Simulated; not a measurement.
# Tl2Al2Ge2H2, r2SCAN: a self-consistent calculation at fixed positions

Program: an electronic-structure code (development build), plane waves with its own PAW datasets. The cell is disordered. It was generated, and needn't be a real material.

## Input

Lengths are in Å, energies in eV and positions fractional. Keys for the starting density, mixing and convergence are left out.

```yaml
crystal:
  lattice:
    - [5.369124, 0.539006, -0.077282]
    - [-0.050718, 5.642311, -1.064723]
    - [0.50477, 0.125999, 5.460841]
  atoms:
    - { symbol: Tl, position: [0.600833, 0.494267, 0.72192] }
    - { symbol: Tl, position: [0.270189, 0.231621, 0.328917] }
    - { symbol: Al, position: [0.579941, 0.72933, 0.261344] }
    - { symbol: Al, position: [0.949859, 0.868672, 0.628558] }
    - { symbol: Ge, position: [0.800179, 0.129689, 0.113835] }
    - { symbol: Ge, position: [0.106748, 0.647568, 0.060516] }
    - { symbol: H, position: [0.561846, 0.092433, 0.790364] }
    - { symbol: H, position: [0.264227, 0.16161, 0.832219] }
kpoints:
  mp_grid: { grid: [4, 3, 4], shift: [0.5, 0.5, 0.5] }
magnetization:
  spin_polarized: false
scf:
  occupations: { method: cold, width: 0.1948 }
  lower_state_search: "off"
hamiltonian:
  pseudopotentials: { kind: paw }
  xc: r2scan
basis:
  ecutwfc: 500
```

## Result

- Free energy: -32630.4667 eV per cell, -4078.8083 eV per atom (its zero depends on the PAW datasets)
- Energy extrapolated to zero smearing: -32630.4646 eV per cell
- Valence electrons: 62
- k-points at the start of the run: 24
- Spin: not polarised

Electrons near each atom are the smooth valence density's integral over a sphere (radii in Å: Tl 1.40, Al 1.40, Ge 1.40, H 0.66). The spheres may overlap, only waves up to 11 Å⁻¹ are summed, and the values aren't ionic charges.

| Atom | Electrons |
|---|---|
| Tl 1 | 11.28 |
| Tl 2 | 11.27 |
| Al 3 | 1.75 |
| Al 4 | 1.67 |
| Ge 5 | 12.63 |
| Ge 6 | 12.61 |
| H 7 | 0.52 |
| H 8 | 0.51 |

Long-wave Fourier components of the smooth valence density, as its integral over the cell times exp(-iG·r), in electrons:

| h k l | d, Å | Re | Im |
|---|---|---|---|
| 0 1 0 | 5.633 | -6.09 | -8.08 |
| 0 0 1 | 5.387 | 13.1 | -10.3 |
| 1 0 0 | 5.349 | 2.85 | 0.65 |
| 0 1 -1 | 4.277 | 8.67 | 16.2 |
| 1 1 0 | 4.104 | 7.66 | 11.2 |
| 1 0 1 | 3.993 | 3.76 | -6.36 |
| 1 -1 0 | 3.687 | 0.41 | -0.86 |
| 1 0 -1 | 3.625 | 18.3 | 14.3 |
| 0 1 1 | 3.598 | -6.83 | -4.75 |
| 1 1 -1 | 3.348 | -0.43 | 6.73 |
| 1 -1 1 | 3.333 | -8.50 | 12.1 |
| 1 1 1 | 3.187 | 18.5 | 18.7 |
| 1 -1 -1 | 2.817 | -23.5 | -0.32 |
| 0 2 0 | 2.817 | -3.33 | -20.1 |

This state isn't known to be the ground state.
